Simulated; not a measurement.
# Sr8Fe4F4O12, a composed functional: a self-consistent calculation at fixed positions

Program: an electronic-structure code (development build), plane waves with its own PAW datasets. The cell is strained, with displaced atoms. It was generated, and needn't be a real material.

## Input

Lengths are in Å, energies in eV and positions fractional. Keys for the starting density, mixing and convergence are left out.

```yaml
crystal:
  lattice:
    - [7.746046, 0.002811, 0.004371]
    - [0.001406, 3.868652, -0.002518]
    - [0.007447, -0.008579, 13.201105]
  atoms:
    - { symbol: Sr, position: [0.130295, 0.237393, 0.123242] }
    - { symbol: Sr, position: [0.625586, 0.261414, 0.12582] }
    - { symbol: Sr, position: [0.384722, 0.754301, 0.879451] }
    - { symbol: Sr, position: [0.87895, 0.757459, 0.885194] }
    - { symbol: Sr, position: [0.124724, 0.239666, 0.393445] }
    - { symbol: Sr, position: [0.623315, 0.235726, 0.393725] }
    - { symbol: Sr, position: [0.375375, 0.750927, 0.605412] }
    - { symbol: Sr, position: [0.878125, 0.755562, 0.601343] }
    - { symbol: Fe, position: [0.376996, 0.751045, 0.275329], spin: 4.0 }
    - { symbol: Fe, position: [0.867331, 0.747405, 0.271734], spin: 4.0 }
    - { symbol: Fe, position: [0.128662, 0.256031, 0.725996], spin: 4.0 }
    - { symbol: Fe, position: [0.624901, 0.26157, 0.726625], spin: -4.0 }
    - { symbol: F, position: [0.374001, 0.750052, 0.065364] }
    - { symbol: F, position: [0.869168, 0.756728, 0.068681] }
    - { symbol: F, position: [0.124647, 0.259873, 0.934907] }
    - { symbol: F, position: [0.622661, 0.253425, 0.929991] }
    - { symbol: O, position: [0.116536, 0.740432, 0.246913] }
    - { symbol: O, position: [0.630666, 0.754483, 0.246675] }
    - { symbol: O, position: [0.378416, 0.246943, 0.248276] }
    - { symbol: O, position: [0.869931, 0.248523, 0.243839] }
    - { symbol: O, position: [0.373663, 0.241752, 0.755595] }
    - { symbol: O, position: [0.882875, 0.230141, 0.753537] }
    - { symbol: O, position: [0.12676, 0.742337, 0.756864] }
    - { symbol: O, position: [0.621148, 0.760815, 0.754997] }
    - { symbol: O, position: [0.368937, 0.746261, 0.413592] }
    - { symbol: O, position: [0.872212, 0.74606, 0.421452] }
    - { symbol: O, position: [0.120176, 0.252964, 0.583559] }
    - { symbol: O, position: [0.622207, 0.279007, 0.581061] }
kpoints:
  mp_grid: { grid: [3, 5, 2], shift: [0.5, 0.0, 0.5] }
magnetization:
  spin_polarized: true
scf:
  occupations: { method: fermi_dirac }
hamiltonian:
  pseudopotentials: { kind: paw }
  xc: { exchange: rpw86, correlation: pbe }
basis:
  ecutwfc: 420
```

## Result

- Free energy: -56846.9734 eV per cell, -2030.2491 eV per atom (its zero depends on the PAW datasets)
- Energy extrapolated to zero smearing: -56846.8473 eV per cell
- Valence electrons: 244
- k-points at the start of the run: 15
- Spin: collinear

Electrons near each atom are the smooth valence density's integral over a sphere (radii in Å: Sr 1.40, Fe 1.40, F 0.96, O 0.95). The spheres may overlap, only waves up to 11 Å⁻¹ are summed, and the values aren't ionic charges. The spin moments are the program's own, from other spheres that don't overlap.

| Atom | Electrons | Spin moment, μB |
|---|---|---|
| Sr 1 | 8.07 | 0.01 |
| Sr 2 | 8.10 | 0.01 |
| Sr 3 | 8.09 | 0.00 |
| Sr 4 | 8.05 | 0.00 |
| Sr 5 | 8.08 | 0.00 |
| Sr 6 | 8.10 | -0.01 |
| Sr 7 | 8.08 | 0.01 |
| Sr 8 | 8.10 | 0.01 |
| Fe 9 | 16.25 | 3.10 |
| Fe 10 | 16.29 | 2.90 |
| Fe 11 | 16.29 | 3.17 |
| Fe 12 | 16.05 | -3.32 |
| F 13 | 6.68 | 0.01 |
| F 14 | 6.69 | 0.01 |
| F 15 | 6.68 | 0.01 |
| F 16 | 6.68 | -0.01 |
| O 17 | 5.70 | 0.13 |
| O 18 | 5.75 | 0.15 |
| O 19 | 5.73 | 0.16 |
| O 20 | 5.71 | 0.12 |
| O 21 | 5.71 | 0.00 |
| O 22 | 5.68 | 0.01 |
| O 23 | 5.70 | 0.18 |
| O 24 | 5.72 | -0.20 |
| O 25 | 5.68 | 0.24 |
| O 26 | 5.64 | 0.20 |
| O 27 | 5.66 | 0.21 |
| O 28 | 5.65 | -0.19 |

Long-wave Fourier components of the smooth valence density, as its integral over the cell times exp(-iG·r), in electrons:

| h k l | d, Å | Re | Im |
|---|---|---|---|
| 0 0 1 | 13.201 | -5.89 | -0.84 |
| 1 0 0 | 7.746 | -1.05 | 0.55 |
| 1 0 1 | 6.684 | 1.63 | 0.36 |
| 1 0 -1 | 6.678 | -1.90 | 0.04 |
| 0 0 2 | 6.601 | -62.7 | 0.59 |
| 1 0 2 | 5.027 | 2.03 | -1.49 |
| 1 0 -2 | 5.021 | 0.95 | 1.29 |
| 0 0 3 | 4.400 | 19.5 | 1.55 |
| 2 0 0 | 3.873 | -0.24 | -0.07 |
| 0 1 0 | 3.869 | -0.42 | 0.24 |
| 1 0 3 | 3.828 | -3.23 | -1.89 |
| 1 0 -3 | 3.824 | 1.41 | -2.31 |
| 2 0 1 | 3.717 | 39.1 | 2.86 |
| 2 0 -1 | 3.715 | -38.9 | -2.50 |

A later search on this cell and these settings reached a state 3.8 meV per atom lower, so the state above isn't the ground state.
